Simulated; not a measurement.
# Ga3Mg3La3, r2SCAN: a self-consistent calculation at fixed positions

Program: an electronic-structure code (development build), plane waves with its own PAW datasets. The cell is a slab in vacuum. It was generated, and needn't be a real material.

## Input

Lengths are in Å, energies in eV and positions fractional. Keys for the starting density, mixing and convergence are left out.

```yaml
crystal:
  lattice:
    - [7.543346, 0.0, 0.0]
    - [0.009148, 4.559815, 0.0]
    - [0.0, 0.0, 22.64029846]
  atoms:
    - { symbol: Ga, position: [0.255975, 0.470763, 0.59974241] }
    - { symbol: Ga, position: [0.219416, 0.503571, 0.41107958] }
    - { symbol: Ga, position: [0.760361, 0.982577, 0.5100767] }
    - { symbol: Mg, position: [0.612155, 0.47333, 0.57329377] }
    - { symbol: Mg, position: [0.625376, 0.48484, 0.43203678] }
    - { symbol: Mg, position: [0.001707, 0.454944, 0.50757894] }
    - { symbol: La, position: [0.960764, 0.045186, 0.37543675] }
    - { symbol: La, position: [0.008638, 0.012667, 0.62456325] }
    - { symbol: La, position: [0.341511, 0.036761, 0.49591764] }
kpoints:
  mp_grid: { grid: [3, 4, 1], shift: [0.0, 0.5, 0.0] }
magnetization:
  spin_polarized: false
scf:
  occupations: { method: cold, width: 0.0298 }
  lower_state_search: "off"
hamiltonian:
  pseudopotentials: { kind: paw }
  xc: r2scan
efield:
  axis: 3
  dipole_correction: true
  amplitude: 0.102
basis:
  ecutwfc: 500
```

## Result

- Free energy: -35943.5702 eV per cell, -3993.7300 eV per atom (its zero depends on the PAW datasets)
- Energy extrapolated to zero smearing: -35943.5702 eV per cell
- Valence electrons: 102
- k-points at the start of the run: 6
- Spin: not polarised

Electrons near each atom are the smooth valence density's integral over a sphere (radii in Å: Ga 1.40, Mg 1.40, La 1.40). The spheres may overlap, only waves up to 11 Å⁻¹ are summed, and the values aren't ionic charges.

| Atom | Electrons |
|---|---|
| Ga 1 | 12.06 |
| Ga 2 | 12.01 |
| Ga 3 | 12.00 |
| Mg 4 | 8.81 |
| Mg 5 | 8.81 |
| Mg 6 | 8.95 |
| La 7 | 8.15 |
| La 8 | 8.19 |
| La 9 | 8.22 |

Long-wave Fourier components of the smooth valence density, as the integral over the cell of the density times exp(-iG·r), in electrons:

| h k l | d, Å | Re | Im |
|---|---|---|---|
| 0 0 1 | 22.640 | -88.2 | 2.01 |
| 0 0 2 | 11.320 | 54.2 | -3.02 |
| 0 0 3 | 7.547 | -17.0 | 2.64 |
| 1 0 0 | 7.543 | 11.0 | -5.81 |
| 1 0 1 | 7.157 | -5.19 | 2.00 |
| 1 0 -1 | 7.157 | -8.72 | 4.26 |
| 1 0 2 | 6.277 | -3.48 | 5.37 |
| 1 0 -2 | 6.277 | -0.21 | 1.96 |
| 0 0 4 | 5.660 | -8.32 | -1.32 |
| 1 0 3 | 5.335 | 7.26 | -12.9 |
| 1 0 -3 | 5.335 | 9.02 | -10.2 |
| 0 1 0 | 4.560 | -15.9 | -9.01 |
| 0 0 5 | 4.528 | 16.0 | 0.09 |
| 1 0 4 | 4.527 | -2.05 | 17.1 |

This state isn't known to be the ground state.
